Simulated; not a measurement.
# Br2, r2SCAN: a self-consistent calculation at fixed positions

Program: an electronic-structure code (development build), plane waves with its own PAW datasets. The cell is a known structure type with other elements put in, at an estimated volume. It was generated, and needn't be a real material.

## Input

Lengths are in Å, energies in eV and positions fractional. Keys for the starting density, mixing and convergence are left out.

```yaml
crystal:
  lattice:
    - [4.263008, 0.0, 0.0]
    - [-2.131504, 3.691876, 0.0]
    - [0.0, 0.0, 6.964308]
  atoms:
    - { symbol: Br, position: [0.33333, 0.66667, 0.25] }
    - { symbol: Br, position: [0.66666, 0.33333, 0.75] }
kpoints:
  mp_grid: { grid: [5, 5, 3], shift: [0.0, 0.0, 0.0] }
magnetization:
  spin_polarized: false
scf:
  occupations: { method: tetrahedron }
  lower_state_search: "off"
hamiltonian:
  pseudopotentials: { kind: paw }
  xc: r2scan
basis:
  ecutwfc: 500
```

## Result

- Free energy: -5583.0395 eV per cell, -2791.5197 eV per atom (its zero depends on the PAW datasets)
- Valence electrons: 14
- k-points at the start of the run: 10
- Spin: not polarised

Electrons near each atom are the smooth valence density's integral over a sphere (radii in Å: Br 1.40). The spheres may overlap, only waves up to 11 Å⁻¹ are summed, and the values aren't ionic charges.

| Atom | Electrons |
|---|---|
| Br 1 | 5.68 |
| Br 2 | 5.68 |

Long-wave Fourier components of the smooth valence density, as its integral over the cell times exp(-iG·r), in electrons:

| h k l | d, Å | Re | Im |
|---|---|---|---|
| 1 0 0 | 3.692 | -3.77 | 0.00 |
| 1 -1 0 | 3.692 | -3.77 | 0.00 |
| 0 1 0 | 3.692 | -3.77 | 0.00 |
| 0 0 2 | 3.482 | -6.98 | 0.00 |
| 1 0 1 | 3.262 | -5.49 | 0.00 |
| 1 0 -1 | 3.262 | 5.49 | 0.00 |
| 1 -1 1 | 3.262 | 5.49 | 0.00 |
| 1 -1 -1 | 3.262 | -5.49 | 0.00 |
| 0 1 1 | 3.262 | 5.49 | 0.00 |
| 0 1 -1 | 3.262 | -5.49 | 0.00 |
| 0 1 2 | 2.533 | 1.88 | 0.00 |
| 0 1 -2 | 2.533 | 1.88 | 0.00 |
| 1 0 2 | 2.533 | 1.88 | 0.00 |
| 1 0 -2 | 2.533 | 1.88 | 0.00 |

This state isn't known to be the ground state.
